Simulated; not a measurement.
# RbScS2, r2SCAN: a self-consistent calculation at fixed positions

Program: an electronic-structure code (development build), plane waves with its own PAW datasets. The cell is a known structure type with other elements put in, at an estimated volume. It was generated, and needn't be a real material.

## Input

Lengths are in Å, energies in eV and positions fractional. Keys for the starting density, mixing and convergence are left out.

```yaml
crystal:
  lattice:
    - [2.063445, 3.573992, 0.0]
    - [-2.063445, 3.573992, 0.0]
    - [0.0, -2.382658, 7.268649]
  atoms:
    - { symbol: Rb, position: [0.0, 0.0, 0.0] }
    - { symbol: Sc, position: [0.5, 0.5, 0.5] }
    - { symbol: S, position: [0.23958, 0.23958, 0.71874] }
    - { symbol: S, position: [0.76042, 0.76042, 0.28126] }
kpoints:
  mp_grid: { grid: [5, 5, 3], shift: [0.5, 0.5, 0.5] }
magnetization:
  spin_polarized: false
scf:
  occupations: { method: fermi_dirac }
  lower_state_search: "off"
hamiltonian:
  pseudopotentials: { kind: paw }
  xc: r2scan
basis:
  ecutwfc: 500
```

## Result

- Free energy: -7237.2344 eV per cell, -1809.3086 eV per atom (its zero depends on the PAW datasets)
- Energy extrapolated to zero smearing: -7237.2344 eV per cell
- Valence electrons: 32
- k-points at the start of the run: 24
- Spin: not polarised

Electrons near each atom are the smooth valence density's integral over a sphere (radii in Å: Rb 1.40, Sc 1.40, S 1.32). The spheres may overlap, only waves up to 11 Å⁻¹ are summed, and the values aren't ionic charges.

| Atom | Electrons |
|---|---|
| Rb 1 | 7.52 |
| Sc 2 | 9.09 |
| S 3 | 5.29 |
| S 4 | 5.29 |

Long-wave Fourier components of the smooth valence density, as its integral over the cell times exp(-iG·r), in electrons:

| h k l | d, Å | Re | Im |
|---|---|---|---|
| 0 0 1 | 7.269 | -4.06 | 0.00 |
| 0 0 2 | 3.634 | 5.71 | 0.00 |
| 0 1 0 | 3.527 | -1.45 | 0.00 |
| 1 0 0 | 3.527 | -1.45 | 0.00 |
| 1 1 -1 | 3.527 | -1.45 | 0.00 |
| 0 1 -1 | 3.396 | 5.16 | 0.00 |
| 1 0 -1 | 3.396 | 5.16 | 0.00 |
| 1 1 0 | 3.396 | 5.16 | 0.00 |
| 0 1 1 | 2.989 | 15.5 | 0.00 |
| 1 0 1 | 2.989 | 15.5 | 0.00 |
| 1 1 -2 | 2.989 | 15.4 | 0.00 |
| 0 1 -2 | 2.764 | -0.56 | 0.00 |
| 1 0 -2 | 2.764 | -0.56 | 0.00 |
| 1 1 1 | 2.764 | -0.56 | 0.00 |

This state isn't known to be the ground state.
